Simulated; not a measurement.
# LuH2, PBEsol: a self-consistent calculation at fixed positions

Program: an electronic-structure code (development build), plane waves with its own PAW datasets. The cell is a known structure type with other elements put in, at an estimated volume. It was generated, and needn't be a real material.

## Input

Lengths are in Å, energies in eV and positions fractional. Keys for the starting density, mixing and convergence are left out.

```yaml
crystal:
  lattice:
    - [0.0, 2.457259, 2.457259]
    - [2.457259, 0.0, 2.457259]
    - [2.457259, 2.457259, 0.0]
  atoms:
    - { symbol: Lu, position: [0.0, 0.0, 0.0] }
    - { symbol: H, position: [0.25, 0.25, 0.25] }
    - { symbol: H, position: [0.75, 0.75, 0.75] }
kpoints:
  mp_grid: { grid: [6, 6, 6], shift: [0.0, 0.0, 0.0] }
magnetization:
  spin_polarized: false
scf:
  occupations: { method: fermi_dirac, width: 0.0708 }
  lower_state_search: "off"
hamiltonian:
  pseudopotentials: { kind: paw }
  xc: pbesol
basis:
  ecutwfc: 420
```

## Result

- Free energy: -14644.9453 eV per cell, -4881.6484 eV per atom (its zero depends on the PAW datasets)
- Energy extrapolated to zero smearing: -14644.9417 eV per cell
- Valence electrons: 27
- k-points at the start of the run: 16
- Spin: not polarised

Electrons near each atom are the smooth valence density's integral over a sphere (radii in Å: Lu 1.40, H 0.66). The spheres may overlap, only waves up to 11 Å⁻¹ are summed, and the values aren't ionic charges.

| Atom | Electrons |
|---|---|
| Lu 1 | 23.05 |
| H 2 | 0.71 |
| H 3 | 0.71 |

Long-wave Fourier components of the smooth valence density, as its integral over the cell times exp(-iG·r), in electrons:

| h k l | d, Å | Re | Im |
|---|---|---|---|
| 0 0 1 | 2.837 | 16.6 | 0.00 |
| 0 1 0 | 2.837 | 16.6 | 0.00 |
| 1 0 0 | 2.837 | 16.6 | 0.00 |
| 1 1 1 | 2.837 | 16.6 | 0.00 |
| 0 1 1 | 2.457 | 13.9 | 0.00 |
| 1 0 1 | 2.457 | 13.9 | 0.00 |
| 1 1 0 | 2.457 | 13.9 | 0.00 |
| 1 -1 0 | 1.738 | 11.4 | 0.00 |
| 0 1 -1 | 1.738 | 11.4 | 0.00 |
| 1 0 -1 | 1.738 | 11.4 | 0.00 |
| 1 1 2 | 1.738 | 11.4 | 0.00 |
| 1 2 1 | 1.738 | 11.4 | 0.00 |
| 2 1 1 | 1.738 | 11.4 | 0.00 |
| 0 2 1 | 1.482 | 8.37 | 0.00 |

This state isn't known to be the ground state.
